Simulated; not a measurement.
# Pt7Ge4Sm3, PBE: a self-consistent calculation at fixed positions

Program: an electronic-structure code (development build), plane waves with its own PAW datasets. The cell is a known structure type with other elements put in, then strained and with its atoms displaced. It was generated, and needn't be a real material.

## Input

Lengths are in Å, energies in eV and positions fractional. Keys for the starting density, mixing and convergence are left out.

```yaml
crystal:
  lattice:
    - [0.005439, 3.97861, 0.03795]
    - [7.780833, -1.978866, -0.114675]
    - [-1.553418, 1.915601, -7.531299]
  atoms:
    - { symbol: Pt, position: [0.991321, 0.707831, 0.700986] }
    - { symbol: Pt, position: [0.937664, 0.273859, 0.303863] }
    - { symbol: Ge, position: [0.13859, 0.296995, 0.981365] }
    - { symbol: Ge, position: [0.82586, 0.684298, 0.038189] }
    - { symbol: Pt, position: [0.449967, 0.60024, 0.829912] }
    - { symbol: Pt, position: [0.616022, 0.362264, 0.108826] }
    - { symbol: Sm, position: [0.18226, 0.664291, 0.295847] }
    - { symbol: Sm, position: [0.832361, 0.317915, 0.651669] }
    - { symbol: Pt, position: [0.523141, 0.490146, 0.475233] }
    - { symbol: Sm, position: [0.486938, 0.985116, 0.031024] }
    - { symbol: Ge, position: [0.311661, 0.129296, 0.382341] }
    - { symbol: Ge, position: [0.668287, 0.880951, 0.586841] }
    - { symbol: Pt, position: [0.222269, 0.051793, 0.738513] }
    - { symbol: Pt, position: [0.771812, 0.930818, 0.295973] }
kpoints:
  mp_grid: { grid: [5, 3, 3], shift: [0.5, 0.0, 0.5] }
magnetization:
  spin_polarized: false
scf:
  occupations: { method: fermi_dirac }
  lower_state_search: "off"
hamiltonian:
  pseudopotentials: { kind: paw }
  xc: pbe
basis:
  ecutwfc: 420
```

## Result

- Free energy: -129567.4537 eV per cell, -9254.8181 eV per atom (its zero depends on the PAW datasets)
- Energy extrapolated to zero smearing: -129566.3559 eV per cell
- Valence electrons: 230
- k-points at the start of the run: 23
- Spin: not polarised

Electrons near each atom are the smooth valence density's integral over a sphere (radii in Å: Pt 1.40, Ge 1.40, Sm 1.40). The spheres may overlap, only waves up to 11 Å⁻¹ are summed, and the values aren't ionic charges.

| Atom | Electrons |
|---|---|
| Pt 1 | 17.52 |
| Pt 2 | 17.56 |
| Ge 3 | 13.81 |
| Ge 4 | 13.41 |
| Pt 5 | 17.50 |
| Pt 6 | 17.55 |
| Sm 7 | 13.93 |
| Sm 8 | 13.96 |
| Pt 9 | 17.17 |
| Sm 10 | 13.91 |
| Ge 11 | 13.53 |
| Ge 12 | 13.32 |
| Pt 13 | 17.22 |
| Pt 14 | 17.46 |

Long-wave Fourier components of the smooth valence density, as its integral over the cell times exp(-iG·r), in electrons:

| h k l | d, Å | Re | Im |
|---|---|---|---|
| 0 1 0 | 7.643 | -6.27 | -3.13 |
| 0 0 1 | 7.568 | -5.44 | -6.10 |
| 0 1 -1 | 5.974 | 12.6 | 2.43 |
| 0 1 1 | 4.930 | -24.4 | -4.49 |
| 0 2 0 | 3.821 | -7.89 | 0.00 |
| 1 0 0 | 3.791 | -4.31 | 11.7 |
| 0 0 2 | 3.784 | -12.7 | -1.50 |
| 1 -1 1 | 3.758 | 8.97 | 2.83 |
| 1 -1 0 | 3.706 | 12.0 | -3.64 |
| 0 2 -1 | 3.706 | -24.4 | -6.86 |
| 0 1 -2 | 3.680 | -16.6 | -9.26 |
| 1 0 1 | 3.672 | 8.49 | -3.92 |
| 0 2 1 | 3.177 | 4.95 | 2.21 |
| 1 0 -1 | 3.163 | -14.5 | -4.48 |

This state isn't known to be the ground state.
